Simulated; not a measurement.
# Mo2P2O10, PBE: a self-consistent calculation at fixed positions

Program: an electronic-structure code (development build), plane waves with its own PAW datasets. The cell matches entry 4000897 of the Crystallography Open Database, at 1.030 times its volume per atom.

## Input

Lengths are in Å, energies in eV and positions fractional. Keys for the starting density, mixing and convergence are left out.

```yaml
crystal:
  lattice:
    - [3.73827, 3.641566, 0.0]
    - [3.73827, -3.641566, 0.0]
    - [3.493808, 0.0, -6.476356]
  atoms:
    - { symbol: Mo, position: [0.7413, 0.2587, 0.5] }
    - { symbol: Mo, position: [0.2587, 0.7413, 0.0] }
    - { symbol: P, position: [0.84884, 0.61936, 0.7769] }
    - { symbol: P, position: [0.61936, 0.84884, 0.2769] }
    - { symbol: O, position: [0.06938, 0.41242, 0.2719] }
    - { symbol: O, position: [0.41242, 0.06938, 0.7719] }
    - { symbol: O, position: [0.91114, 0.87586, 0.5856] }
    - { symbol: O, position: [0.87586, 0.91114, 0.0856] }
    - { symbol: O, position: [0.09466, 0.54734, 0.8585] }
    - { symbol: O, position: [0.54734, 0.09466, 0.3585] }
    - { symbol: O, position: [0.7976, 0.3784, 0.72023] }
    - { symbol: O, position: [0.3784, 0.7976, 0.22023] }
    - { symbol: O, position: [0.5537, 0.5449, 0.9492] }
    - { symbol: O, position: [0.5449, 0.5537, 0.4492] }
kpoints:
  mp_grid: { grid: [4, 4, 3], shift: [0.5, 0.5, 0.5] }
magnetization:
  spin_polarized: false
scf:
  occupations: { method: fermi_dirac }
  lower_state_search: "off"
hamiltonian:
  pseudopotentials: { kind: paw }
  xc: pbe
basis:
  ecutwfc: 420
```

## Result

- Free energy: -17098.2494 eV per cell, -1221.3035 eV per atom (its zero depends on the PAW datasets)
- Energy extrapolated to zero smearing: -17098.1078 eV per cell
- Valence electrons: 98
- k-points at the start of the run: 16
- Spin: not polarised

Electrons near each atom are the smooth valence density's integral over a sphere (radii in Å: Mo 1.40, P 1.39, O 0.95). The spheres may overlap, only waves up to 11 Å⁻¹ are summed, and the values aren't ionic charges.

| Atom | Electrons |
|---|---|
| Mo 1 | 13.19 |
| Mo 2 | 13.19 |
| P 3 | 9.55 |
| P 4 | 9.55 |
| O 5 | 5.64 |
| O 6 | 5.64 |
| O 7 | 5.88 |
| O 8 | 5.88 |
| O 9 | 5.83 |
| O 10 | 5.83 |
| O 11 | 5.95 |
| O 12 | 5.95 |
| O 13 | 5.94 |
| O 14 | 5.94 |

Long-wave Fourier components of the smooth valence density, as the integral over the cell of the density times exp(-iG·r), in electrons:

| h k l | d, Å | Re | Im |
|---|---|---|---|
| 0 1 0 | 4.883 | -6.13 | 9.30 |
| 1 0 0 | 4.883 | -6.13 | 9.30 |
| 0 1 1 | 4.794 | 0.83 | 16.6 |
| 1 0 1 | 4.794 | -0.83 | -16.6 |
| 1 -1 0 | 3.642 | -21.1 | 0.00 |
| 0 1 -1 | 3.370 | -7.18 | 25.6 |
| 1 0 -1 | 3.370 | 7.18 | -25.6 |
| 1 1 0 | 3.290 | 11.5 | 0.65 |
| 0 1 2 | 3.284 | 2.94 | -5.81 |
| 1 0 2 | 3.284 | 2.94 | -5.81 |
| 0 0 2 | 3.238 | 5.00 | 6.66 |
| 1 1 2 | 3.184 | 33.7 | -0.26 |
| 1 -1 1 | 3.174 | 14.4 | 4.02 |
| 1 -1 -1 | 3.174 | -14.4 | 4.02 |

This state isn't known to be the ground state.
